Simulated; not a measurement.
# Ti4Cl4O4, r2SCAN: a self-consistent calculation at fixed positions

Program: an electronic-structure code (development build), plane waves with its own PAW datasets. The cell is a known structure type with other elements put in, at an estimated volume. It was generated, and needn't be a real material.

## Input

Lengths are in Å, energies in eV and positions fractional. Keys for the starting density, mixing and convergence are left out.

```yaml
crystal:
  lattice:
    - [3.91740905, 8.20479624, 0.0]
    - [0.0, 8.20479624, 3.42203345]
    - [3.91740905, 0.0, 3.42203345]
  atoms:
    - { symbol: Ti, position: [0.30784, 0.80784, 0.94216], spin: 1.0 }
    - { symbol: Ti, position: [0.80784, 0.30784, 0.44216], spin: -1.0 }
    - { symbol: Ti, position: [0.19216, 0.69216, 0.55784], spin: 1.0 }
    - { symbol: Ti, position: [0.69216, 0.19216, 0.05784], spin: -1.0 }
    - { symbol: Cl, position: [0.165015, 0.165015, 0.084985] }
    - { symbol: Cl, position: [0.665015, 0.665015, 0.584985] }
    - { symbol: Cl, position: [0.334985, 0.334985, 0.415015] }
    - { symbol: Cl, position: [0.834985, 0.834985, 0.915015] }
    - { symbol: O, position: [0.47584, 0.47584, 0.77416] }
    - { symbol: O, position: [0.97584, 0.97584, 0.27416] }
    - { symbol: O, position: [0.02416, 0.02416, 0.72584] }
    - { symbol: O, position: [0.52416, 0.52416, 0.22584] }
kpoints:
  mp_grid: { grid: [4, 4, 4], shift: [0.0, 0.0, 0.0] }
magnetization:
  spin_polarized: true
scf:
  occupations: { method: fermi_dirac }
hamiltonian:
  pseudopotentials: { kind: paw }
  xc: r2scan
basis:
  ecutwfc: 500
```

## Result

- Free energy: -16646.6970 eV per cell, -1387.2247 eV per atom (its zero depends on the PAW datasets)
- Energy extrapolated to zero smearing: -16646.6585 eV per cell
- Valence electrons: 100
- k-points at the start of the run: 24
- Spin: collinear
- Total spin moment of the cell: about 0.0 μB

Electrons near each atom are the smooth valence density's integral over a sphere (radii in Å: Ti 1.40, Cl 1.28, O 0.95). The spheres may overlap, only waves up to 11 Å⁻¹ are summed, and the values aren't ionic charges. The spin moments are the program's own, from other spheres that don't overlap.

| Atom | Electrons | Spin moment, μB |
|---|---|---|
| Ti 1 | 11.04 | 0.68 |
| Ti 2 | 11.04 | -0.68 |
| Ti 3 | 11.04 | 0.68 |
| Ti 4 | 11.04 | -0.68 |
| Cl 5 | 6.26 | 0.00 |
| Cl 6 | 6.26 | 0.00 |
| Cl 7 | 6.26 | 0.00 |
| Cl 8 | 6.26 | 0.00 |
| O 9 | 5.76 | 0.00 |
| O 10 | 5.76 | 0.00 |
| O 11 | 5.76 | 0.00 |
| O 12 | 5.76 | 0.00 |

Long-wave Fourier components of the smooth valence density, as its integral over the cell times exp(-iG·r), in electrons:

| h k l | d, Å | Re | Im |
|---|---|---|---|
| 1 1 0 | 8.205 | 42.4 | 0.00 |
| 2 2 0 | 4.102 | 10.7 | 0.00 |
| 2 1 1 | 3.535 | -30.6 | 0.00 |
| 0 1 -1 | 3.535 | 30.6 | 0.00 |
| 1 2 1 | 3.158 | 12.0 | 0.00 |
| 1 0 -1 | 3.158 | -12.0 | 0.00 |
| 3 2 1 | 2.833 | -6.85 | 0.00 |
| 1 2 -1 | 2.833 | 6.85 | 0.00 |
| 3 3 0 | 2.735 | 7.38 | 0.00 |
| 2 1 -1 | 2.628 | -44.3 | 0.00 |
| 2 3 1 | 2.628 | 44.3 | 0.00 |
| 1 -1 0 | 2.577 | 1.48 | 0.00 |
| 1 1 2 | 2.577 | -1.48 | 0.00 |
| 0 2 0 | 2.459 | -8.09 | 0.00 |

This state isn't known to be the ground state.
